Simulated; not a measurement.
# S8B4Cr2, a composed functional: a self-consistent calculation at fixed positions

Program: an electronic-structure code (development build), plane waves with its own PAW datasets. The cell is a slab in vacuum. It was generated, and needn't be a real material.

## Input

Lengths are in Å, energies in eV and positions fractional. Keys for the starting density, mixing and convergence are left out.

```yaml
crystal:
  lattice:
    - [6.286002, 0.0, 0.0]
    - [2.202775, -5.237795, 0.0]
    - [0.0, 0.0, 15.972443]
  atoms:
    - { symbol: S, position: [0.572665, 0.778486, 0.307953] }
    - { symbol: S, position: [0.567734, 0.275098, 0.275634] }
    - { symbol: B, position: [0.003975, 0.66172, 0.168197] }
    - { symbol: B, position: [0.972523, 0.162749, 0.41995] }
    - { symbol: B, position: [0.761675, 0.957654, 0.317391] }
    - { symbol: B, position: [0.763791, 0.457282, 0.275646] }
    - { symbol: S, position: [0.821513, 0.983667, 0.425062] }
    - { symbol: S, position: [0.8698, 0.480198, 0.171263] }
    - { symbol: Cr, position: [0.324037, 0.556862, 0.444838] }
    - { symbol: Cr, position: [0.345675, 0.037973, 0.147945] }
    - { symbol: S, position: [0.984241, 0.37779, 0.332298] }
    - { symbol: S, position: [0.996464, 0.848055, 0.247283] }
    - { symbol: S, position: [0.235073, 0.569149, 0.09348] }
    - { symbol: S, position: [0.754899, 0.07138, 0.028597] }
kpoints:
  mp_grid: { grid: [3, 4, 1], shift: [0.5, 0.5, 0.0] }
magnetization:
  spin_polarized: false
scf:
  occupations: { method: methfessel_paxton, width: 0.0977 }
  lower_state_search: "off"
hamiltonian:
  pseudopotentials: { kind: paw }
  xc: { exchange: rpw86, correlation: none }
basis:
  ecutwfc: 420
```

## Result

- Free energy: -14539.5848 eV per cell, -1038.5418 eV per atom (its zero depends on the PAW datasets)
- Energy extrapolated to zero smearing: -14539.5843 eV per cell
- Valence electrons: 88
- k-points at the start of the run: 6
- Spin: not polarised

Electrons near each atom are the smooth valence density's integral over a sphere (radii in Å: S 1.32, B 1.15, Cr 1.40). The spheres may overlap, only waves up to 11 Å⁻¹ are summed, and the values aren't ionic charges.

| Atom | Electrons |
|---|---|
| S 1 | 5.70 |
| S 2 | 5.61 |
| B 3 | 4.16 |
| B 4 | 3.12 |
| B 5 | 3.87 |
| B 6 | 4.17 |
| S 7 | 5.87 |
| S 8 | 5.99 |
| Cr 9 | 12.53 |
| Cr 10 | 12.48 |
| S 11 | 5.98 |
| S 12 | 6.01 |
| S 13 | 5.31 |
| S 14 | 4.81 |

Long-wave Fourier components of the smooth valence density, as its integral over the cell times exp(-iG·r), in electrons:

| h k l | d, Å | Re | Im |
|---|---|---|---|
| 0 0 1 | 15.972 | -4.91 | -59.1 |
| 0 0 2 | 7.986 | -7.66 | 1.45 |
| 1 0 0 | 5.794 | -0.38 | -3.33 |
| 1 0 1 | 5.447 | 0.49 | -0.80 |
| 1 0 -1 | 5.447 | -0.12 | 0.75 |
| 0 0 3 | 5.324 | -7.92 | -13.9 |
| 0 1 0 | 5.238 | -0.16 | 1.66 |
| 0 1 1 | 4.977 | 11.9 | -4.45 |
| 0 1 -1 | 4.977 | 9.92 | -2.13 |
| 1 1 0 | 4.958 | 1.98 | 9.46 |
| 1 1 1 | 4.735 | -12.0 | -1.16 |
| 1 1 -1 | 4.735 | -11.9 | -10.5 |
| 1 0 2 | 4.690 | -12.5 | -7.34 |
| 1 0 -2 | 4.690 | 7.52 | -10.1 |

This state isn't known to be the ground state.
